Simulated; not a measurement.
# LaCo2B2O, PBE: a self-consistent calculation at fixed positions

Program: an electronic-structure code (development build), plane waves with its own PAW datasets. The cell is a crystal's, with a point defect. It was generated, and needn't be a real material.

## Input

Lengths are in Å, energies in eV and positions fractional. Keys for the starting density, mixing and convergence are left out.

```yaml
crystal:
  lattice:
    - [-0.032993, 3.682107, -0.010889]
    - [3.674264, -0.032993, 0.018361]
    - [1.7947, 1.839938, -5.146329]
  atoms:
    - { symbol: La, position: [0.994523, 0.024013, 0.999164] }
    - { symbol: Co, position: [0.771433, 0.272356, 0.484742] }
    - { symbol: Co, position: [0.252506, 0.715892, 0.497346] }
    - { symbol: B, position: [0.362843, 0.329852, 0.25205] }
    - { symbol: B, position: [0.622202, 0.686785, 0.728952] }
    - { symbol: O, position: [0.35381, 0.187087, 0.459758] }
kpoints:
  mp_grid: { grid: [5, 5, 4], shift: [0.5, 0.0, 0.0] }
magnetization:
  spin_polarized: false
scf:
  occupations: { method: fermi_dirac }
  lower_state_search: "off"
hamiltonian:
  pseudopotentials: { kind: paw }
  xc: pbe
basis:
  ecutwfc: 420
```

## Result

- Free energy: -17376.6783 eV per cell, -2896.1131 eV per atom (its zero depends on the PAW datasets)
- Energy extrapolated to zero smearing: -17376.6086 eV per cell
- Valence electrons: 57
- k-points at the start of the run: 51
- Spin: not polarised

Electrons near each atom are the smooth valence density's integral over a sphere (radii in Å: La 1.40, Co 1.39, B 1.15, O 0.95). The spheres may overlap, only waves up to 11 Å⁻¹ are summed, and the values aren't ionic charges.

| Atom | Electrons |
|---|---|
| La 1 | 8.38 |
| Co 2 | 18.10 |
| Co 3 | 17.84 |
| B 4 | 4.97 |
| B 5 | 2.65 |
| O 6 | 6.46 |

Long-wave Fourier components of the smooth valence density, as its integral over the cell times exp(-iG·r), in electrons:

| h k l | d, Å | Re | Im |
|---|---|---|---|
| 0 0 1 | 5.150 | -28.2 | -2.97 |
| 1 0 1 | 3.473 | 3.98 | 4.14 |
| 0 1 0 | 3.471 | 0.53 | -5.07 |
| 1 0 0 | 3.460 | 1.53 | -3.70 |
| 0 1 1 | 3.449 | 2.93 | 3.22 |
| 1 -1 0 | 2.624 | -16.1 | -0.07 |
| 1 1 1 | 2.578 | -14.0 | -0.60 |
| 0 0 2 | 2.575 | 27.0 | 4.20 |
| 0 1 -1 | 2.521 | 9.00 | 2.92 |
| 1 0 2 | 2.518 | 3.22 | -3.26 |
| 1 0 -1 | 2.504 | 5.05 | 2.59 |
| 0 1 2 | 2.496 | 4.56 | -2.88 |
| 1 -1 1 | 2.349 | 20.7 | 1.67 |
| 1 -1 -1 | 2.328 | 23.0 | 0.43 |

This state isn't known to be the ground state.
